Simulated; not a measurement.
# O6NiSr2Mo, PBE: a self-consistent calculation at fixed positions

Program: an electronic-structure code (development build), plane waves with its own PAW datasets. The cell matches entry 1541624 of the Crystallography Open Database, at 1.008 times its volume per atom.

## Input

Lengths are in Å, energies in eV and positions fractional. Keys for the starting density, mixing and convergence are left out.

```yaml
crystal:
  lattice:
    - [0.0, 3.949118, 3.949118]
    - [3.949118, 0.0, 3.949118]
    - [3.949118, 3.949118, 0.0]
  atoms:
    - { symbol: O, position: [0.75, 0.25, 0.25] }
    - { symbol: O, position: [0.25, 0.75, 0.25] }
    - { symbol: O, position: [0.25, 0.75, 0.75] }
    - { symbol: O, position: [0.75, 0.25, 0.75] }
    - { symbol: O, position: [0.25, 0.25, 0.75] }
    - { symbol: O, position: [0.75, 0.75, 0.25] }
    - { symbol: Ni, position: [0.5, 0.5, 0.5] }
    - { symbol: Sr, position: [0.25, 0.25, 0.25] }
    - { symbol: Sr, position: [0.75, 0.75, 0.75] }
    - { symbol: Mo, position: [0.0, 0.0, 0.0] }
kpoints:
  mp_grid: { grid: [4, 4, 4], shift: [0.0, 0.0, 0.0] }
magnetization:
  spin_polarized: false
scf:
  occupations: { method: fermi_dirac, width: 0.0256 }
  lower_state_search: "off"
hamiltonian:
  pseudopotentials: { kind: paw }
  xc: pbe
basis:
  ecutwfc: 420
```

## Result

- Free energy: -21295.1657 eV per cell, -2129.5166 eV per atom (its zero depends on the PAW datasets)
- Energy extrapolated to zero smearing: -21295.1559 eV per cell
- Valence electrons: 88
- k-points at the start of the run: 8
- Spin: not polarised

Electrons near each atom are the smooth valence density's integral over a sphere (radii in Å: O 0.95, Ni 1.38, Sr 1.40, Mo 1.40). The spheres may overlap, only waves up to 11 Å⁻¹ are summed, and the values aren't ionic charges.

| Atom | Electrons |
|---|---|
| O 1 | 5.69 |
| O 2 | 5.69 |
| O 3 | 5.69 |
| O 4 | 5.69 |
| O 5 | 5.69 |
| O 6 | 5.69 |
| Ni 7 | 18.22 |
| Sr 8 | 8.02 |
| Sr 9 | 8.02 |
| Mo 10 | 13.34 |

Long-wave Fourier components of the smooth valence density, as its integral over the cell times exp(-iG·r), in electrons:

| h k l | d, Å | Re | Im |
|---|---|---|---|
| 0 0 1 | 4.560 | -5.31 | 0.00 |
| 0 1 0 | 4.560 | -5.31 | 0.00 |
| 1 0 0 | 4.560 | -5.31 | 0.00 |
| 1 1 1 | 4.560 | -5.31 | 0.00 |
| 0 1 1 | 3.949 | 22.5 | 0.00 |
| 1 0 1 | 3.949 | 22.5 | 0.00 |
| 1 1 0 | 3.949 | 22.5 | 0.00 |
| 0 1 -1 | 2.792 | 19.8 | 0.00 |
| 1 0 -1 | 2.792 | 19.8 | 0.00 |
| 1 1 2 | 2.792 | 19.8 | 0.00 |
| 1 2 1 | 2.792 | 19.8 | 0.00 |
| 1 -1 0 | 2.792 | 19.8 | 0.00 |
| 2 1 1 | 2.792 | 19.8 | 0.00 |
| 0 1 2 | 2.381 | -6.21 | 0.00 |

This state isn't known to be the ground state.
